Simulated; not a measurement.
# NiF6Pt, PBE0: a self-consistent calculation at fixed positions

Program: an electronic-structure code (development build), plane waves with its own PAW datasets. The cell is strained, with displaced atoms. It was generated, and needn't be a real material.

## Input

Lengths are in Å, energies in eV and positions fractional. Keys for the starting density, mixing and convergence are left out.

```yaml
crystal:
  lattice:
    - [4.902985, 0.056544, 0.033828]
    - [-2.402524, 4.171502, -0.013562]
    - [-2.403881, 1.375232, 4.524401]
  atoms:
    - { symbol: Ni, position: [0.496101, 0.498956, 0.500841] }
    - { symbol: F, position: [0.241499, 0.110946, 0.752628] }
    - { symbol: F, position: [0.887005, 0.378351, 0.75084] }
    - { symbol: F, position: [0.622613, 0.755999, 0.745978] }
    - { symbol: F, position: [0.758986, 0.886682, 0.251492] }
    - { symbol: F, position: [0.118618, 0.626952, 0.253672] }
    - { symbol: F, position: [0.378234, 0.250203, 0.250269] }
    - { symbol: Pt, position: [0.002521, 0.996151, 0.01292] }
kpoints:
  mp_grid: { grid: [3, 3, 2], shift: [0, 0, 0] }
magnetization:
  spin_polarized: false
scf:
  occupations: { method: fermi_dirac }
hamiltonian:
  pseudopotentials: { kind: paw }
  xc: pbe0
basis:
  ecutwfc: 420
```

## Result

The hybrid ran on the mesh above. Its free energy and density were then corrected to a 5×5×4 mesh, by adding the change that a PBE run showed between the two meshes.

- Free energy: -23204.2500 eV per cell, -2900.5312 eV per atom (its zero depends on the PAW datasets)
- Valence electrons: 78
- k-points at the start of the run: 10
- Spin: not polarised

Electrons near each atom are the smooth valence density's integral over a sphere (radii in Å: Ni 1.38, F 0.96, Pt 1.40). The spheres may overlap, only waves up to 11 Å⁻¹ are summed, and the values aren't ionic charges.

| Atom | Electrons |
|---|---|
| Ni 1 | 18.07 |
| F 2 | 6.79 |
| F 3 | 6.80 |
| F 4 | 6.77 |
| F 5 | 6.83 |
| F 6 | 6.84 |
| F 7 | 6.80 |
| Pt 8 | 17.95 |

Long-wave Fourier components of the smooth valence density, as its integral over the cell times exp(-iG·r), in electrons:

| h k l | d, Å | Re | Im |
|---|---|---|---|
| 0 0 1 | 4.540 | -1.94 | -0.98 |
| 1 0 0 | 4.095 | -0.84 | -0.71 |
| 0 1 0 | 4.011 | -1.14 | 0.42 |
| 1 -1 -1 | 3.993 | -1.31 | 0.20 |
| 1 0 -1 | 3.601 | 30.6 | 0.93 |
| 1 -1 0 | 3.587 | 30.7 | -0.15 |
| 0 1 1 | 3.576 | 30.7 | -0.88 |
| 1 0 1 | 2.680 | 18.5 | -0.68 |
| 0 1 -1 | 2.643 | 18.3 | 0.70 |
| 1 -1 -2 | 2.628 | 17.8 | 1.71 |
| 1 1 0 | 2.455 | 7.55 | 0.59 |
| 2 -1 -1 | 2.451 | 7.27 | 0.80 |
| 1 -2 -1 | 2.407 | 6.00 | -0.02 |
| 1 -1 1 | 2.296 | -4.20 | -1.44 |

This state isn't known to be the ground state.
